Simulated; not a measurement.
# LiRhF6, r2SCAN with spin-orbit coupling: a self-consistent calculation at fixed positions

Program: an electronic-structure code (development build), plane waves with its own PAW datasets. The cell is strained, with displaced atoms. It was generated, and needn't be a real material.

## Input

Lengths are in Å, energies in eV and positions fractional. Keys for the starting density, mixing and convergence are left out.

```yaml
crystal:
  lattice:
    - [2.489441, 4.36266, 0.008292]
    - [-2.613638, 4.434364, 0.03862]
    - [0.014095, -2.907958, 4.471999]
  atoms:
    - { symbol: Li, position: [0.485456, 0.503826, 0.520141] }
    - { symbol: Rh, position: [0.028549, 0.972782, 0.986571], spin: 1, spin_axis: [0.49561, 0.86854, 0.00165] }
    - { symbol: F, position: [0.225465, 0.872816, 0.74741] }
    - { symbol: F, position: [0.691822, 0.216808, 0.810008] }
    - { symbol: F, position: [0.839904, 0.621102, 0.76043] }
    - { symbol: F, position: [0.77241, 0.148556, 0.258313] }
    - { symbol: F, position: [0.403536, 0.773304, 0.309502] }
    - { symbol: F, position: [0.08725, 0.384052, 0.258955] }
kpoints:
  mp_grid: { grid: [4, 4, 4], shift: [0.0, 0.0, 0.0] }
magnetization:
  noncollinear: true
  spin_orbit: true
scf:
  occupations: { method: fermi_dirac }
hamiltonian:
  pseudopotentials: { kind: paw_fr }
  xc: r2scan
basis:
  ecutwfc: 500
```

## Result

- Free energy: -11468.1812 eV per cell, -1433.5227 eV per atom (its zero depends on the PAW datasets)
- Energy extrapolated to zero smearing: -11468.1295 eV per cell
- Valence electrons: 62
- k-points at the start of the run: 64
- Spin: spinor wavefunctions
- Total spin moment of the cell: about (1.0, 1.7, 0.0) μB

Electrons near each atom are the smooth valence density's integral over a sphere (radii in Å: Li 1.40, Rh 1.40, F 0.96). The spheres may overlap, only waves up to 11 Å⁻¹ are summed, and the values aren't ionic charges. The spin moments are the program's own, under a smooth weight round each atom that overlaps its neighbours', so an atom can show some of a neighbour's spin and they needn't add up to the total.

| Atom | Electrons | Spin moment (x, y, z), μB |
|---|---|---|
| Li 1 | 3.68 | 0.01, 0.02, 0.00 |
| Rh 2 | 17.42 | 0.55, 0.97, 0.01 |
| F 3 | 6.81 | 0.17, 0.30, 0.00 |
| F 4 | 6.85 | 0.14, 0.25, 0.00 |
| F 5 | 6.65 | 0.06, 0.11, 0.00 |
| F 6 | 6.67 | 0.08, 0.15, 0.00 |
| F 7 | 6.64 | 0.09, 0.16, 0.00 |
| F 8 | 6.64 | 0.04, 0.08, 0.00 |

Long-wave Fourier components of the smooth valence density, as the integral over the cell of the density times exp(-iG·r), in electrons:

| h k l | d, Å | Re | Im |
|---|---|---|---|
| 0 0 1 | 4.487 | 10.4 | 1.15 |
| 0 1 0 | 4.260 | 11.4 | 1.91 |
| 1 1 -1 | 4.167 | 12.3 | -0.24 |
| 1 0 0 | 4.142 | 13.4 | 1.89 |
| 1 1 0 | 3.699 | 19.7 | -5.24 |
| 0 1 -1 | 3.696 | 19.8 | -3.44 |
| 1 0 -1 | 3.667 | 18.9 | 0.13 |
| 0 1 1 | 2.708 | 5.34 | -0.05 |
| 1 1 -2 | 2.659 | 6.17 | -0.73 |
| 1 0 1 | 2.658 | 7.69 | 2.84 |
| 1 2 -1 | 2.573 | 1.99 | -1.68 |
| 1 -1 0 | 2.551 | -5.05 | -0.58 |
| 2 1 -1 | 2.511 | -4.32 | -5.15 |
| 1 1 1 | 2.307 | 5.73 | 4.45 |

This state isn't known to be the ground state.
